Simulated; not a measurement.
# Zr3Mg2Pb2, a composed functional: a self-consistent calculation at fixed positions

Program: an electronic-structure code (development build), plane waves with its own PAW datasets. The cell is a crystal's, with a point defect. It was generated, and needn't be a real material.

## Input

Lengths are in Å, energies in eV and positions fractional. Keys for the starting density, mixing and convergence are left out.

```yaml
crystal:
  lattice:
    - [4.901901, -0.000982, -0.189522]
    - [-2.451801, 4.163354, 0.090014]
    - [-0.377228, -0.010911, 9.221249]
  atoms:
    - { symbol: Zr, position: [0.347095, 0.621969, 0.59204] }
    - { symbol: Zr, position: [0.652677, 0.325015, 0.077978] }
    - { symbol: Zr, position: [0.636848, 0.311721, 0.408397] }
    - { symbol: Mg, position: [0.956307, 0.970258, 0.240206] }
    - { symbol: Mg, position: [0.002539, 0.994406, 0.751549] }
    - { symbol: Pb, position: [0.332084, 0.672017, 0.256258] }
    - { symbol: Pb, position: [0.711514, 0.369853, 0.743823] }
kpoints:
  mp_grid: { grid: [4, 4, 2], shift: [0.0, 0.5, 0.0] }
magnetization:
  spin_polarized: false
scf:
  occupations: { method: fermi_dirac }
  lower_state_search: "off"
hamiltonian:
  pseudopotentials: { kind: paw }
  xc: { exchange: r2scan, correlation: pbesol }
basis:
  ecutwfc: 500
```

## Result

- Free energy: -40331.0253 eV per cell, -5761.5750 eV per atom (its zero depends on the PAW datasets)
- Energy extrapolated to zero smearing: -40330.9294 eV per cell
- Valence electrons: 84
- k-points at the start of the run: 16
- Spin: not polarised

Electrons near each atom are the smooth valence density's integral over a sphere (radii in Å: Zr 1.40, Mg 1.40, Pb 1.40). The spheres may overlap, only waves up to 11 Å⁻¹ are summed, and the values aren't ionic charges.

| Atom | Electrons |
|---|---|
| Zr 1 | 9.98 |
| Zr 2 | 9.83 |
| Zr 3 | 10.00 |
| Mg 4 | 9.07 |
| Mg 5 | 8.98 |
| Pb 6 | 12.29 |
| Pb 7 | 12.35 |

Long-wave Fourier components of the smooth valence density, as its integral over the cell times exp(-iG·r), in electrons:

| h k l | d, Å | Re | Im |
|---|---|---|---|
| 0 0 1 | 9.200 | -9.09 | -5.16 |
| 0 0 2 | 4.600 | -25.8 | -7.96 |
| 1 -1 0 | 4.218 | -3.33 | -5.96 |
| 1 0 0 | 4.215 | -5.95 | 9.25 |
| 0 1 0 | 4.163 | -7.94 | -5.70 |
| 1 0 -1 | 3.938 | 10.6 | 0.88 |
| 1 -1 -1 | 3.936 | -4.38 | -9.33 |
| 0 1 -1 | 3.796 | -1.55 | -2.53 |
| 0 1 1 | 3.789 | 11.3 | -5.89 |
| 1 -1 1 | 3.740 | 7.54 | -3.42 |
| 1 0 1 | 3.735 | -0.81 | 10.7 |
| 1 0 -2 | 3.222 | -10.0 | -1.71 |
| 1 -1 -2 | 3.219 | -14.2 | -2.82 |
| 0 1 -2 | 3.090 | -13.0 | -9.70 |

This state isn't known to be the ground state.
